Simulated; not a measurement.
# PbCu6O8, a composed functional: a self-consistent calculation at fixed positions

Program: an electronic-structure code (development build), plane waves with its own PAW datasets. The cell is a slab in vacuum. It was generated, and needn't be a real material.

## Input

Lengths are in Å, energies in eV and positions fractional. Keys for the starting density, mixing and convergence are left out.

```yaml
crystal:
  lattice:
    - [6.564258, 0.0, 0.0]
    - [3.282325, 5.686855, 0.0]
    - [0.0, 0.0, 20.9137768]
  atoms:
    - { symbol: Pb, position: [0.107147, 0.078857, 0.43180284] }
    - { symbol: Cu, position: [0.092333, 0.601728, 0.44412902] }
    - { symbol: Cu, position: [0.797787, 0.241055, 0.57114639] }
    - { symbol: Cu, position: [0.261076, 0.264706, 0.57002129] }
    - { symbol: Cu, position: [0.588479, 0.6295, 0.44652485] }
    - { symbol: Cu, position: [0.247792, 0.773427, 0.56684488] }
    - { symbol: Cu, position: [0.601372, 0.12332, 0.44269019] }
    - { symbol: O, position: [0.302297, 0.272662, 0.47404072] }
    - { symbol: O, position: [0.077943, 0.125878, 0.5652987] }
    - { symbol: O, position: [0.346262, 0.67875, 0.46850675] }
    - { symbol: O, position: [0.43914, 0.886728, 0.41208112] }
    - { symbol: O, position: [0.412877, 0.415956, 0.59356935] }
    - { symbol: O, position: [0.942446, 0.868588, 0.40643066] }
    - { symbol: O, position: [0.688686, 0.272852, 0.48723652] }
    - { symbol: O, position: [0.919082, 0.492034, 0.41067392] }
kpoints:
  mp_grid: { grid: [3, 3, 1], shift: [0.0, 0.0, 0.0] }
magnetization:
  spin_polarized: false
scf:
  occupations: { method: fermi_dirac, width: 0.016 }
  lower_state_search: "off"
hamiltonian:
  pseudopotentials: { kind: paw }
  xc:
    exchange: { pbe: { weight: 1.0, kappa: 1.29, mu: 0.1867 } }
    correlation: pbe
efield:
  axis: 3
  dipole_correction: true
  amplitude: 0.225
basis:
  ecutwfc: 420
```

## Result

- Free energy: -56052.7384 eV per cell, -3736.8492 eV per atom (its zero depends on the PAW datasets)
- Energy extrapolated to zero smearing: -56052.7370 eV per cell
- Valence electrons: 176
- k-points at the start of the run: 5
- Spin: not polarised

Electrons near each atom are the smooth valence density's integral over a sphere (radii in Å: Pb 1.40, Cu 1.40, O 0.95). The spheres may overlap, only waves up to 11 Å⁻¹ are summed, and the values aren't ionic charges.

| Atom | Electrons |
|---|---|
| Pb 1 | 12.16 |
| Cu 2 | 19.73 |
| Cu 3 | 19.56 |
| Cu 4 | 19.12 |
| Cu 5 | 20.76 |
| Cu 6 | 18.32 |
| Cu 7 | 19.51 |
| O 8 | 5.64 |
| O 9 | 5.82 |
| O 10 | 5.92 |
| O 11 | 5.82 |
| O 12 | 5.53 |
| O 13 | 5.64 |
| O 14 | 5.71 |
| O 15 | 5.59 |

Long-wave Fourier components of the smooth valence density, as the integral over the cell of the density times exp(-iG·r), in electrons:

| h k l | d, Å | Re | Im |
|---|---|---|---|
| 0 0 1 | 20.914 | -160 | -7.82 |
| 0 0 2 | 10.457 | 117 | 14.5 |
| 0 0 3 | 6.971 | -57.9 | -19.5 |
| 0 1 0 | 5.687 | -4.16 | -17.3 |
| 1 1 0 | 5.685 | 21.1 | 2.25 |
| 1 0 0 | 5.685 | -3.15 | -22.8 |
| 0 1 1 | 5.488 | 20.3 | 15.0 |
| 0 1 -1 | 5.488 | -11.6 | 16.6 |
| 1 1 1 | 5.486 | -17.8 | 8.87 |
| 1 1 -1 | 5.486 | -21.2 | -13.5 |
| 1 0 1 | 5.486 | 14.5 | 21.1 |
| 1 0 -1 | 5.486 | -6.68 | 20.2 |
| 0 0 4 | 5.228 | -2.78 | 22.8 |
| 0 1 2 | 4.996 | -32.5 | -11.5 |

This state isn't known to be the ground state.
